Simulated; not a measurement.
# Ag2Br2, r2SCAN: a self-consistent calculation at fixed positions

Program: an electronic-structure code (development build), plane waves with its own PAW datasets. The cell is a known structure type with other elements put in, then strained and with its atoms displaced. It was generated, and needn't be a real material.

## Input

Lengths are in Å, energies in eV and positions fractional. Keys for the starting density, mixing and convergence are left out.

```yaml
crystal:
  lattice:
    - [4.268, -0.009395, 0.009912]
    - [-2.142137, 3.72127, -0.01075]
    - [0.016219, -0.010946, 7.027468]
  atoms:
    - { symbol: Ag, position: [0.309315, 0.629681, 0.004172] }
    - { symbol: Ag, position: [0.630454, 0.299078, 0.501596] }
    - { symbol: Br, position: [0.368217, 0.682178, 0.37289] }
    - { symbol: Br, position: [0.66881, 0.328079, 0.90242] }
kpoints:
  mp_grid: { grid: [5, 5, 3], shift: [0.0, 0.5, 0.0] }
magnetization:
  spin_polarized: false
scf:
  occupations: { method: fermi_dirac }
  lower_state_search: "off"
hamiltonian:
  pseudopotentials: { kind: paw }
  xc: r2scan
basis:
  ecutwfc: 500
```

## Result

- Free energy: -20794.9990 eV per cell, -5198.7498 eV per atom (its zero depends on the PAW datasets)
- Energy extrapolated to zero smearing: -20794.9990 eV per cell
- Valence electrons: 52
- k-points at the start of the run: 38
- Spin: not polarised

Electrons near each atom are the smooth valence density's integral over a sphere (radii in Å: Ag 1.40, Br 1.40). The spheres may overlap, only waves up to 11 Å⁻¹ are summed, and the values aren't ionic charges.

| Atom | Electrons |
|---|---|
| Ag 1 | 18.10 |
| Ag 2 | 18.01 |
| Br 3 | 6.23 |
| Br 4 | 6.23 |

Long-wave Fourier components of the smooth valence density, as the integral over the cell of the density times exp(-iG·r), in electrons:

| h k l | d, Å | Re | Im |
|---|---|---|---|
| 0 0 1 | 7.027 | 0.72 | -1.13 |
| 0 1 0 | 3.716 | -17.7 | -3.14 |
| 1 -1 0 | 3.708 | -16.8 | 0.77 |
| 1 0 0 | 3.694 | -19.6 | -2.35 |
| 0 0 2 | 3.514 | 29.1 | 6.12 |
| 0 1 -1 | 3.290 | -9.73 | 17.8 |
| 1 -1 1 | 3.287 | 4.51 | 19.4 |
| 0 1 1 | 3.281 | -1.24 | 18.4 |
| 1 0 1 | 3.273 | 0.70 | -17.5 |
| 1 -1 -1 | 3.272 | -3.94 | 19.4 |
| 1 0 -1 | 3.267 | 8.33 | -18.9 |
| 1 -1 2 | 2.558 | -10.5 | -1.70 |
| 0 1 -2 | 2.557 | -11.4 | -1.94 |
| 0 1 2 | 2.549 | -11.2 | -4.39 |

This state isn't known to be the ground state.
